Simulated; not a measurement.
# O4Li2Nb2, a composed functional +U: a self-consistent calculation at fixed positions

Program: an electronic-structure code (development build), plane waves with its own PAW datasets. The cell is a known structure type with other elements put in, then strained and with its atoms displaced. It was generated, and needn't be a real material.

## Input

Lengths are in Å, energies in eV and positions fractional. Keys for the starting density, mixing and convergence are left out.

```yaml
crystal:
  lattice:
    - [1.488374, 2.639479, 0.061778]
    - [-1.391822, 2.583735, 0.045526]
    - [0.062939, 0.239924, 11.320632]
  atoms:
    - { symbol: O, position: [0.260393, 0.384323, 0.15632] }
    - { symbol: O, position: [0.756131, 0.707287, 0.628789] }
    - { symbol: O, position: [0.309599, 0.326526, 0.372726] }
    - { symbol: O, position: [0.603078, 0.697549, 0.839338] }
    - { symbol: Li, position: [0.020048, 0.973638, 0.99319] }
    - { symbol: Li, position: [0.900628, 0.036659, 0.525819] }
    - { symbol: Nb, position: [0.028318, 0.916658, 0.270292] }
    - { symbol: Nb, position: [0.908589, 0.019885, 0.7642] }
kpoints:
  mp_grid: { grid: [7, 7, 2], shift: [0.5, 0.0, 0.5] }
magnetization:
  spin_polarized: false
scf:
  occupations: { method: cold, width: 0.2634 }
  lower_state_search: "off"
hamiltonian:
  pseudopotentials: { kind: paw }
  xc: { exchange: r2scan, correlation: pbesol }
  hubbard:
    projectors: all-electron-ortho-atomic
    sites: [{ species: Nb, l: d, u: 2.97, j: 0.61 }]
basis:
  ecutwfc: 500
```

## Result

- Free energy: -11831.8545 eV per cell, -1478.9818 eV per atom (its zero depends on the PAW datasets)
- Energy extrapolated to zero smearing: -11831.8573 eV per cell
- Valence electrons: 56
- k-points at the start of the run: 49
- Spin: not polarised

Electrons near each atom are the smooth valence density's integral over a sphere (radii in Å: O 0.95, Li 1.40, Nb 1.40). The spheres may overlap, only waves up to 11 Å⁻¹ are summed, and the values aren't ionic charges.

| Atom | Electrons |
|---|---|
| O 1 | 5.83 |
| O 2 | 5.79 |
| O 3 | 5.90 |
| O 4 | 6.08 |
| Li 5 | 2.61 |
| Li 6 | 3.71 |
| Nb 7 | 12.23 |
| Nb 8 | 12.50 |

Eigenvalues of the Hubbard occupation matrices (for one spin):

- Nb 7 4d: 0.20 0.28 0.36 0.47 0.51
- Nb 8 4d: 0.21 0.28 0.35 0.47 0.57

Long-wave Fourier components of the smooth valence density, as its integral over the cell times exp(-iG·r), in electrons:

| h k l | d, Å | Re | Im |
|---|---|---|---|
| 0 0 1 | 11.313 | -2.28 | 0.72 |
| 0 0 2 | 5.656 | -20.8 | 3.67 |
| 0 0 3 | 3.771 | -1.41 | 0.43 |
| 0 0 4 | 2.828 | 0.13 | -6.41 |
| 1 1 0 | 2.608 | 3.31 | 6.69 |
| 1 1 1 | 2.565 | 10.4 | -2.22 |
| 1 0 0 | 2.561 | 8.45 | 1.59 |
| 1 1 -1 | 2.519 | -5.35 | -2.55 |
| 1 0 1 | 2.514 | -15.7 | -3.62 |
| 1 0 -1 | 2.482 | 13.7 | -0.23 |
| 0 1 0 | 2.481 | 6.06 | 3.34 |
| 0 1 1 | 2.429 | -7.34 | 3.57 |
| 0 1 -1 | 2.418 | 6.55 | -2.33 |
| 1 1 2 | 2.407 | -2.74 | 1.23 |

This state isn't known to be the ground state.
